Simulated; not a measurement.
# P3Y, PBE: a self-consistent calculation at fixed positions

Program: an electronic-structure code (development build), plane waves with its own PAW datasets. The cell is a known structure type with other elements put in, then strained and with its atoms displaced. It was generated, and needn't be a real material.

## Input

Lengths are in Å, energies in eV and positions fractional. Keys for the starting density, mixing and convergence are left out.

```yaml
crystal:
  lattice:
    - [3.972849, 0.067123, 0.075013]
    - [0.067123, 4.182768, -0.023501]
    - [0.075013, -0.023501, 3.953694]
  atoms:
    - { symbol: P, position: [0.043005, 0.447972, 0.463004] }
    - { symbol: P, position: [0.592115, 0.019704, 0.538801] }
    - { symbol: P, position: [0.478477, 0.547703, 0.958039] }
    - { symbol: "Y", position: [0.983358, 0.932403, 0.072367] }
kpoints:
  mp_grid: { grid: [5, 4, 5], shift: [0.0, 0.0, 0.0] }
magnetization:
  spin_polarized: false
scf:
  occupations: { method: gaussian, width: 0.0495 }
  lower_state_search: "off"
hamiltonian:
  pseudopotentials: { kind: paw }
  xc: pbe
basis:
  ecutwfc: 420
```

## Result

- Free energy: -6115.3290 eV per cell, -1528.8322 eV per atom (its zero depends on the PAW datasets)
- Energy extrapolated to zero smearing: -6115.3279 eV per cell
- Valence electrons: 26
- k-points at the start of the run: 51
- Spin: not polarised

Electrons near each atom are the smooth valence density's integral over a sphere (radii in Å: P 1.39, Y 1.40). The spheres may overlap, only waves up to 11 Å⁻¹ are summed, and the values aren't ionic charges.

| Atom | Electrons |
|---|---|
| P 1 | 4.53 |
| P 2 | 4.63 |
| P 3 | 4.53 |
| Y 4 | 9.41 |

Long-wave Fourier components of the smooth valence density, as its integral over the cell times exp(-iG·r), in electrons:

| h k l | d, Å | Re | Im |
|---|---|---|---|
| 0 1 0 | 4.181 | 3.95 | 2.62 |
| 1 0 0 | 3.969 | 4.54 | 1.20 |
| 0 0 1 | 3.951 | 3.52 | -2.37 |
| 1 1 0 | 2.928 | 3.11 | 3.38 |
| 0 1 -1 | 2.890 | 1.78 | 4.77 |
| 1 0 1 | 2.855 | 2.73 | -3.44 |
| 0 1 1 | 2.854 | 3.22 | 1.32 |
| 1 -1 0 | 2.832 | 3.36 | 0.68 |
| 1 0 -1 | 2.748 | 2.61 | 2.92 |
| 1 1 1 | 2.374 | 6.05 | -0.09 |
| 1 -1 1 | 2.342 | 4.65 | -2.94 |
| 1 1 -1 | 2.331 | 4.34 | 2.24 |
| 1 -1 -1 | 2.264 | 5.25 | -0.09 |
| 0 2 0 | 2.090 | 3.19 | 2.15 |

This state isn't known to be the ground state.
